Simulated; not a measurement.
# Ca10Hg6, r2SCAN: a self-consistent calculation at fixed positions

Program: an electronic-structure code (development build), plane waves with its own PAW datasets. The cell is a slab in vacuum. It was generated, and needn't be a real material.

## Input

Lengths are in Å, energies in eV and positions fractional. Keys for the starting density, mixing and convergence are left out.

```yaml
crystal:
  lattice:
    - [9.322104, 0.0, 0.0]
    - [-2.176831, -9.00852, 0.0]
    - [0.0, 0.0, 18.468958]
  atoms:
    - { symbol: Ca, position: [0.44473, 0.121097, 0.222117] }
    - { symbol: Ca, position: [0.115124, 0.853947, 0.150623] }
    - { symbol: Ca, position: [0.437493, 0.147689, 0.019372] }
    - { symbol: Ca, position: [0.811702, 0.496815, 0.134121] }
    - { symbol: Ca, position: [0.495989, 0.757326, 0.121696] }
    - { symbol: Ca, position: [0.146342, 0.428691, 0.021254] }
    - { symbol: Ca, position: [0.817403, 0.081542, 0.103833] }
    - { symbol: Ca, position: [0.163287, 0.450697, 0.22784] }
    - { symbol: Ca, position: [0.516648, 0.524907, 0.277197] }
    - { symbol: Ca, position: [0.058473, 0.041207, 0.265355] }
    - { symbol: Hg, position: [0.794924, 0.264541, 0.269692] }
    - { symbol: Hg, position: [0.275438, 0.727697, 0.281779] }
    - { symbol: Hg, position: [0.76862, 0.771794, 0.06052] }
    - { symbol: Hg, position: [0.177275, 0.181418, 0.123198] }
    - { symbol: Hg, position: [0.8092, 0.771233, 0.198378] }
    - { symbol: Hg, position: [0.402129, 0.440848, 0.110662] }
kpoints:
  mp_grid: { grid: [2, 2, 1], shift: [0.5, 0.5, 0.0] }
magnetization:
  spin_polarized: false
scf:
  occupations: { method: fermi_dirac }
  lower_state_search: "off"
hamiltonian:
  pseudopotentials: { kind: paw }
  xc: r2scan
basis:
  ecutwfc: 500
```

## Result

- Free energy: -101181.0630 eV per cell, -6323.8164 eV per atom (its zero depends on the PAW datasets)
- Energy extrapolated to zero smearing: -101180.7953 eV per cell
- Valence electrons: 220
- k-points at the start of the run: 2
- Spin: not polarised

Electrons near each atom are the smooth valence density's integral over a sphere (radii in Å: Ca 1.40, Hg 1.40). The spheres may overlap, only waves up to 11 Å⁻¹ are summed, and the values aren't ionic charges.

| Atom | Electrons |
|---|---|
| Ca 1 | 8.30 |
| Ca 2 | 8.46 |
| Ca 3 | 8.27 |
| Ca 4 | 8.38 |
| Ca 5 | 8.43 |
| Ca 6 | 8.34 |
| Ca 7 | 8.33 |
| Ca 8 | 8.42 |
| Ca 9 | 8.32 |
| Ca 10 | 8.40 |
| Hg 11 | 18.53 |
| Hg 12 | 18.60 |
| Hg 13 | 18.74 |
| Hg 14 | 18.74 |
| Hg 15 | 18.77 |
| Hg 16 | 18.71 |

Long-wave Fourier components of the smooth valence density, as its integral over the cell times exp(-iG·r), in electrons:

| h k l | d, Å | Re | Im |
|---|---|---|---|
| 0 0 1 | 18.469 | 94.4 | -161 |
| 0 0 2 | 9.235 | -52.0 | -91.7 |
| 1 0 0 | 9.061 | 1.91 | -5.40 |
| 0 1 0 | 9.008 | -9.25 | 3.99 |
| 1 0 1 | 8.135 | -5.80 | -4.55 |
| 1 0 -1 | 8.135 | 1.69 | 5.68 |
| 0 1 1 | 8.097 | 3.67 | 5.61 |
| 0 1 -1 | 8.097 | -8.11 | -7.40 |
| 1 -1 0 | 7.304 | 39.0 | 10.8 |
| 1 -1 1 | 6.792 | 50.8 | -15.5 |
| 1 -1 -1 | 6.792 | 37.9 | 23.2 |
| 1 0 2 | 6.468 | -6.54 | 0.15 |
| 1 0 -2 | 6.468 | -12.4 | 4.15 |
| 0 1 2 | 6.448 | 4.42 | -5.78 |

This state isn't known to be the ground state.
